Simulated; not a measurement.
# Au8Mg8, r2SCAN: a self-consistent calculation at fixed positions

Program: an electronic-structure code (development build), plane waves with its own PAW datasets. The cell is strained, with displaced atoms. It was generated, and needn't be a real material.

## Input

Lengths are in Å, energies in eV and positions fractional. Keys for the starting density, mixing and convergence are left out.

```yaml
crystal:
  lattice:
    - [6.556452, 0.177542, 0.054933]
    - [0.177542, 6.541902, -0.043803]
    - [0.054933, -0.043803, 6.588119]
  atoms:
    - { symbol: Au, position: [0.011543, 0.02559, 0.044792] }
    - { symbol: Au, position: [0.995201, 0.517677, 0.973093] }
    - { symbol: Au, position: [0.515303, 0.963922, 0.014503] }
    - { symbol: Au, position: [0.487873, 0.997889, 0.51314] }
    - { symbol: Au, position: [0.495859, 0.488111, 0.993674] }
    - { symbol: Au, position: [0.535692, 0.513517, 0.495531] }
    - { symbol: Au, position: [0.997536, 0.999282, 0.503317] }
    - { symbol: Au, position: [0.007168, 0.462227, 0.495407] }
    - { symbol: Mg, position: [0.213208, 0.245663, 0.255184] }
    - { symbol: Mg, position: [0.229468, 0.767066, 0.224835] }
    - { symbol: Mg, position: [0.770769, 0.243757, 0.260092] }
    - { symbol: Mg, position: [0.756519, 0.289914, 0.751406] }
    - { symbol: Mg, position: [0.761784, 0.764041, 0.259563] }
    - { symbol: Mg, position: [0.695285, 0.752071, 0.776137] }
    - { symbol: Mg, position: [0.229403, 0.258208, 0.738693] }
    - { symbol: Mg, position: [0.214424, 0.771017, 0.753185] }
kpoints:
  mp_grid: { grid: [3, 3, 3], shift: [0.5, 0.5, 0.0] }
magnetization:
  spin_polarized: false
scf:
  occupations: { method: fermi_dirac }
  lower_state_search: "off"
hamiltonian:
  pseudopotentials: { kind: paw }
  xc: r2scan
basis:
  ecutwfc: 500
```

## Result

- Free energy: -120726.6053 eV per cell, -7545.4128 eV per atom (its zero depends on the PAW datasets)
- Energy extrapolated to zero smearing: -120726.5444 eV per cell
- Valence electrons: 232
- k-points at the start of the run: 14
- Spin: not polarised

Electrons near each atom are the smooth valence density's integral over a sphere (radii in Å: Au 1.40, Mg 1.40). The spheres may overlap, only waves up to 11 Å⁻¹ are summed, and the values aren't ionic charges.

| Atom | Electrons |
|---|---|
| Au 1 | 18.06 |
| Au 2 | 17.97 |
| Au 3 | 17.97 |
| Au 4 | 17.88 |
| Au 5 | 17.90 |
| Au 6 | 17.91 |
| Au 7 | 17.99 |
| Au 8 | 18.03 |
| Mg 9 | 9.28 |
| Mg 10 | 9.15 |
| Mg 11 | 9.21 |
| Mg 12 | 9.17 |
| Mg 13 | 9.11 |
| Mg 14 | 9.32 |
| Mg 15 | 9.12 |
| Mg 16 | 9.06 |

Long-wave Fourier components of the smooth valence density, as its integral over the cell times exp(-iG·r), in electrons:

| h k l | d, Å | Re | Im |
|---|---|---|---|
| 0 0 1 | 6.587 | 0.19 | -1.94 |
| 1 0 0 | 6.548 | 6.06 | 2.46 |
| 0 1 0 | 6.534 | 1.00 | -0.41 |
| 1 1 0 | 4.756 | -0.28 | -18.0 |
| 1 0 1 | 4.685 | -1.19 | -7.73 |
| 0 1 -1 | 4.672 | -0.23 | 17.2 |
| 0 1 1 | 4.607 | -2.20 | -2.45 |
| 1 0 -1 | 4.604 | -2.18 | 4.47 |
| 1 -1 0 | 4.505 | 1.59 | 5.67 |
| 1 1 1 | 3.861 | 2.71 | -0.02 |
| 1 1 -1 | 3.852 | -1.22 | 10.4 |
| 1 -1 1 | 3.756 | 1.71 | -4.00 |
| 1 -1 -1 | 3.682 | -3.67 | 7.11 |
| 0 0 2 | 3.293 | 40.2 | -3.25 |

This state isn't known to be the ground state.
